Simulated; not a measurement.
# Se4Tm4VCl2, PBE: a self-consistent calculation at fixed positions

Program: an electronic-structure code (development build), plane waves with its own PAW datasets. The cell is a stack of two films. It was generated, and needn't be a real material.

## Input

Lengths are in Å, energies in eV and positions fractional. Keys for the starting density, mixing and convergence are left out.

```yaml
crystal:
  lattice:
    - [3.817125, -0.009598, -0.092919]
    - [1.90025, 3.249338, 0.035314]
    - [-0.500612, 0.508721, 21.314888]
  atoms:
    - { symbol: Se, position: [0.117076, 0.422817, 0.048778] }
    - { symbol: Se, position: [0.447476, 0.699706, 0.223045] }
    - { symbol: Se, position: [0.780666, 0.039161, 0.410021] }
    - { symbol: Se, position: [0.102172, 0.395492, 0.582295] }
    - { symbol: Tm, position: [0.789562, 0.074375, 0.127566] }
    - { symbol: Tm, position: [0.108731, 0.412942, 0.309258] }
    - { symbol: Tm, position: [0.35818, 0.752736, 0.500327] }
    - { symbol: Tm, position: [0.765194, 0.03209, 0.665938] }
    - { symbol: V, position: [0.467045, 0.564067, 0.850387] }
    - { symbol: Cl, position: [0.826272, 0.918415, 0.913705] }
    - { symbol: Cl, position: [0.198704, 0.231894, 0.794785] }
kpoints:
  mp_grid: { grid: [6, 6, 1], shift: [0.0, 0.0, 0.0] }
magnetization:
  spin_polarized: false
scf:
  occupations: { method: fermi_dirac }
  lower_state_search: "off"
hamiltonian:
  pseudopotentials: { kind: paw }
  xc: pbe
basis:
  ecutwfc: 420
```

## Result

- Free energy: -78607.0179 eV per cell, -7146.0925 eV per atom (its zero depends on the PAW datasets)
- Energy extrapolated to zero smearing: -78606.1879 eV per cell
- Valence electrons: 183
- k-points at the start of the run: 20
- Spin: not polarised

Electrons near each atom are the smooth valence density's integral over a sphere (radii in Å: Se 1.40, Tm 1.40, V 1.40, Cl 1.28). The spheres may overlap, only waves up to 11 Å⁻¹ are summed, and the values aren't ionic charges.

| Atom | Electrons |
|---|---|
| Se 1 | 15.06 |
| Se 2 | 15.20 |
| Se 3 | 15.17 |
| Se 4 | 15.30 |
| Tm 5 | 20.93 |
| Tm 6 | 20.91 |
| Tm 7 | 21.01 |
| Tm 8 | 20.93 |
| V 9 | 12.01 |
| Cl 10 | 6.21 |
| Cl 11 | 6.32 |

Long-wave Fourier components of the smooth valence density, as its integral over the cell times exp(-iG·r), in electrons:

| h k l | d, Å | Re | Im |
|---|---|---|---|
| 0 0 1 | 21.277 | -20.6 | -18.4 |
| 0 0 2 | 10.639 | 0.69 | -18.6 |
| 0 0 3 | 7.092 | -9.37 | 2.53 |
| 0 0 4 | 5.319 | -18.2 | -14.4 |
| 0 0 5 | 4.255 | -23.0 | -23.0 |
| 0 0 6 | 3.546 | 16.9 | 3.83 |
| 1 0 0 | 3.295 | 11.5 | -0.06 |
| 1 0 -1 | 3.289 | 6.69 | 15.8 |
| 1 1 0 | 3.285 | 6.16 | 24.5 |
| 1 1 -1 | 3.255 | 2.96 | 1.40 |
| 0 1 0 | 3.251 | 1.04 | -5.54 |
| 1 1 1 | 3.239 | -5.36 | 8.34 |
| 0 1 1 | 3.238 | -6.09 | -0.85 |
| 1 0 1 | 3.224 | -4.78 | 1.84 |

This state isn't known to be the ground state.
